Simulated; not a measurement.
# O2Eu2Cl2, PBE: a self-consistent calculation at fixed positions

Program: an electronic-structure code (development build), plane waves with its own PAW datasets. The cell matches entry 1542170 of the Crystallography Open Database, at 0.982 times its volume per atom.

## Input

Lengths are in Å, energies in eV and positions fractional. Keys for the starting density, mixing and convergence are left out.

```yaml
crystal:
  lattice:
    - [3.940726, 0.0, 0.0]
    - [0.0, 3.940726, 0.0]
    - [0.0, 0.0, 6.654685]
  atoms:
    - { symbol: O, position: [0.0, 0.0, 0.0] }
    - { symbol: O, position: [0.5, 0.5, 0.0] }
    - { symbol: Eu, position: [0.0, 0.5, 0.17] }
    - { symbol: Eu, position: [0.5, 0.0, 0.83] }
    - { symbol: Cl, position: [0.0, 0.5, 0.63] }
    - { symbol: Cl, position: [0.5, 0.0, 0.37] }
kpoints:
  mp_grid: { grid: [5, 5, 3], shift: [0.5, 0.5, 0.5] }
magnetization:
  spin_polarized: false
scf:
  occupations: { method: fermi_dirac }
  lower_state_search: "off"
hamiltonian:
  pseudopotentials: { kind: paw }
  xc: pbe
basis:
  ecutwfc: 420
```

## Result

- Free energy: -20825.7789 eV per cell, -3470.9632 eV per atom (its zero depends on the PAW datasets)
- Energy extrapolated to zero smearing: -20825.0437 eV per cell
- Valence electrons: 60
- k-points at the start of the run: 12
- Spin: not polarised

Electrons near each atom are the smooth valence density's integral over a sphere (radii in Å: O 0.95, Eu 1.40, Cl 1.28). The spheres may overlap, only waves up to 11 Å⁻¹ are summed, and the values aren't ionic charges.

| Atom | Electrons |
|---|---|
| O 1 | 5.72 |
| O 2 | 5.72 |
| Eu 3 | 14.83 |
| Eu 4 | 14.83 |
| Cl 5 | 6.25 |
| Cl 6 | 6.25 |

Long-wave Fourier components of the smooth valence density, as its integral over the cell times exp(-iG·r), in electrons:

| h k l | d, Å | Re | Im |
|---|---|---|---|
| 0 0 1 | 6.655 | 17.2 | 0.00 |
| 0 1 1 | 3.391 | 0.00 | 12.5 |
| 0 1 -1 | 3.391 | 0.00 | -12.5 |
| 1 0 1 | 3.391 | 0.00 | -12.5 |
| 1 0 -1 | 3.391 | 0.00 | 12.5 |
| 0 0 2 | 3.327 | -2.02 | 0.00 |
| 1 1 0 | 2.787 | -15.6 | 0.00 |
| 1 -1 0 | 2.787 | -15.6 | 0.00 |
| 1 1 1 | 2.570 | 3.90 | 0.00 |
| 1 1 -1 | 2.570 | 3.90 | 0.00 |
| 1 -1 1 | 2.570 | 3.90 | 0.00 |
| 1 -1 -1 | 2.570 | 3.90 | 0.00 |
| 0 1 2 | 2.542 | 0.00 | 19.1 |
| 0 1 -2 | 2.542 | 0.00 | -19.1 |

This state isn't known to be the ground state.
